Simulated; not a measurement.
# Se2TlIr2, PBEsol +U: a self-consistent calculation at fixed positions

Program: an electronic-structure code (development build), plane waves with its own PAW datasets. The cell is a known structure type with other elements put in, at an estimated volume. It was generated, and needn't be a real material.

## Input

Lengths are in Å, energies in eV and positions fractional. Keys for the starting density, mixing and convergence are left out.

```yaml
crystal:
  lattice:
    - [0.0, 3.98958, 0.0]
    - [3.98958, 0.0, 0.0]
    - [1.99479, 1.99479, -6.908446]
  atoms:
    - { symbol: Se, position: [0.3474, 0.3474, 0.3052] }
    - { symbol: Se, position: [0.6526, 0.6526, 0.6948] }
    - { symbol: Tl, position: [0.0, 0.0, 0.0] }
    - { symbol: Ir, position: [0.75, 0.25, 0.5] }
    - { symbol: Ir, position: [0.25, 0.75, 0.5] }
kpoints:
  mp_grid: { grid: [5, 5, 3], shift: [0.5, 0.5, 0.5] }
magnetization:
  spin_polarized: true
scf:
  occupations: { method: fermi_dirac }
hamiltonian:
  pseudopotentials: { kind: paw }
  xc: pbesol
  hubbard:
    projectors: all-electron-ortho-atomic
    sites: [{ species: Ir, l: d, u_eff: 1.91 }]
    double_counting: amf
basis:
  ecutwfc: 420
```

## Result

- Free energy: -45741.3218 eV per cell, -9148.2644 eV per atom (its zero depends on the PAW datasets)
- Energy extrapolated to zero smearing: -45741.2437 eV per cell
- Valence electrons: 79
- k-points at the start of the run: 24
- Spin: collinear, with every site's spin moment under 0.01 μB

Electrons near each atom are the smooth valence density's integral over a sphere (radii in Å: Se 1.40, Tl 1.40, Ir 1.40). The spheres may overlap, only waves up to 11 Å⁻¹ are summed, and the values aren't ionic charges.

| Atom | Electrons |
|---|---|
| Se 1 | 15.46 |
| Se 2 | 15.46 |
| Tl 3 | 11.12 |
| Ir 4 | 16.30 |
| Ir 5 | 16.30 |

Long-wave Fourier components of the smooth valence density, as its integral over the cell times exp(-iG·r), in electrons:

| h k l | d, Å | Re | Im |
|---|---|---|---|
| 0 0 1 | 6.908 | -29.1 | 0.00 |
| 0 1 0 | 3.833 | -5.64 | 0.00 |
| 0 1 1 | 3.833 | -5.64 | 0.00 |
| 1 0 0 | 3.833 | -5.64 | 0.00 |
| 1 0 1 | 3.833 | -5.64 | 0.00 |
| 0 0 2 | 3.454 | 12.3 | 0.00 |
| 0 1 2 | 3.015 | 27.8 | 0.00 |
| 0 1 -1 | 3.015 | 27.8 | 0.00 |
| 1 0 2 | 3.015 | 27.8 | 0.00 |
| 1 0 -1 | 3.015 | 27.8 | 0.00 |
| 1 1 1 | 2.821 | 8.50 | 0.00 |
| 1 -1 0 | 2.821 | 8.50 | 0.00 |
| 1 1 0 | 2.612 | 16.3 | 0.00 |
| 1 1 2 | 2.612 | 16.3 | 0.00 |

This state isn't known to be the ground state.
